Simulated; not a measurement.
# Ho4Bi2Fe4, a composed functional: a self-consistent calculation at fixed positions

Program: an electronic-structure code (development build), plane waves with its own PAW datasets. The cell is a known structure type with other elements put in, at an estimated volume. It was generated, and needn't be a real material.

## Input

Lengths are in Å, energies in eV and positions fractional. Keys for the starting density, mixing and convergence are left out.

```yaml
crystal:
  lattice:
    - [7.720431, 0.0, 0.0]
    - [0.0, 7.720431, 0.0]
    - [0.0, 0.0, 3.626887]
  atoms:
    - { symbol: Ho, position: [0.1727, 0.6727, 0.5] }
    - { symbol: Ho, position: [0.3273, 0.1727, 0.5] }
    - { symbol: Ho, position: [0.8273, 0.3273, 0.5] }
    - { symbol: Ho, position: [0.6727, 0.8273, 0.5] }
    - { symbol: Bi, position: [0.0, 0.0, 0.0] }
    - { symbol: Bi, position: [0.5, 0.5, 0.0] }
    - { symbol: Fe, position: [0.3749, 0.8749, 0.0] }
    - { symbol: Fe, position: [0.1251, 0.3749, 0.0] }
    - { symbol: Fe, position: [0.6251, 0.1251, 0.0] }
    - { symbol: Fe, position: [0.8749, 0.6251, 0.0] }
kpoints:
  mp_grid: { grid: [3, 3, 5], shift: [0.5, 0.5, 0.0] }
magnetization:
  spin_polarized: false
scf:
  occupations: { method: gaussian, width: 0.0943 }
  lower_state_search: "off"
hamiltonian:
  pseudopotentials: { kind: paw }
  xc: { exchange: { pbe: 0.25, slater: 0.75 }, correlation: pbe }
basis:
  ecutwfc: 420
```

## Result

- Free energy: -86210.8911 eV per cell, -8621.0891 eV per atom (its zero depends on the PAW datasets)
- Energy extrapolated to zero smearing: -86210.6179 eV per cell
- Valence electrons: 178
- k-points at the start of the run: 9
- Spin: not polarised

Electrons near each atom are the smooth valence density's integral over a sphere (radii in Å: Ho 1.40, Bi 1.40, Fe 1.40). The spheres may overlap, only waves up to 11 Å⁻¹ are summed, and the values aren't ionic charges.

| Atom | Electrons |
|---|---|
| Ho 1 | 19.00 |
| Ho 2 | 19.00 |
| Ho 3 | 19.00 |
| Ho 4 | 19.00 |
| Bi 5 | 12.85 |
| Bi 6 | 12.85 |
| Fe 7 | 15.43 |
| Fe 8 | 15.43 |
| Fe 9 | 15.43 |
| Fe 10 | 15.43 |

Long-wave Fourier components of the smooth valence density, as its integral over the cell times exp(-iG·r), in electrons:

| h k l | d, Å | Re | Im |
|---|---|---|---|
| 1 1 0 | 5.459 | -20.3 | 0.00 |
| 1 -1 0 | 5.459 | -20.3 | 0.00 |
| 0 2 0 | 3.860 | -15.7 | 0.00 |
| 2 0 0 | 3.860 | -15.7 | 0.00 |
| 0 0 1 | 3.627 | 8.28 | 0.00 |
| 1 2 0 | 3.453 | -8.38 | 0.00 |
| 1 -2 0 | 3.453 | 8.38 | 0.00 |
| 2 1 0 | 3.453 | 8.38 | 0.00 |
| 2 -1 0 | 3.453 | -8.38 | 0.00 |
| 1 1 1 | 3.021 | 4.85 | 0.00 |
| 1 1 -1 | 3.021 | 4.85 | 0.00 |
| 1 -1 1 | 3.021 | 4.85 | 0.00 |
| 1 -1 -1 | 3.021 | 4.85 | 0.00 |
| 2 2 0 | 2.730 | 30.3 | 0.00 |

This state isn't known to be the ground state.
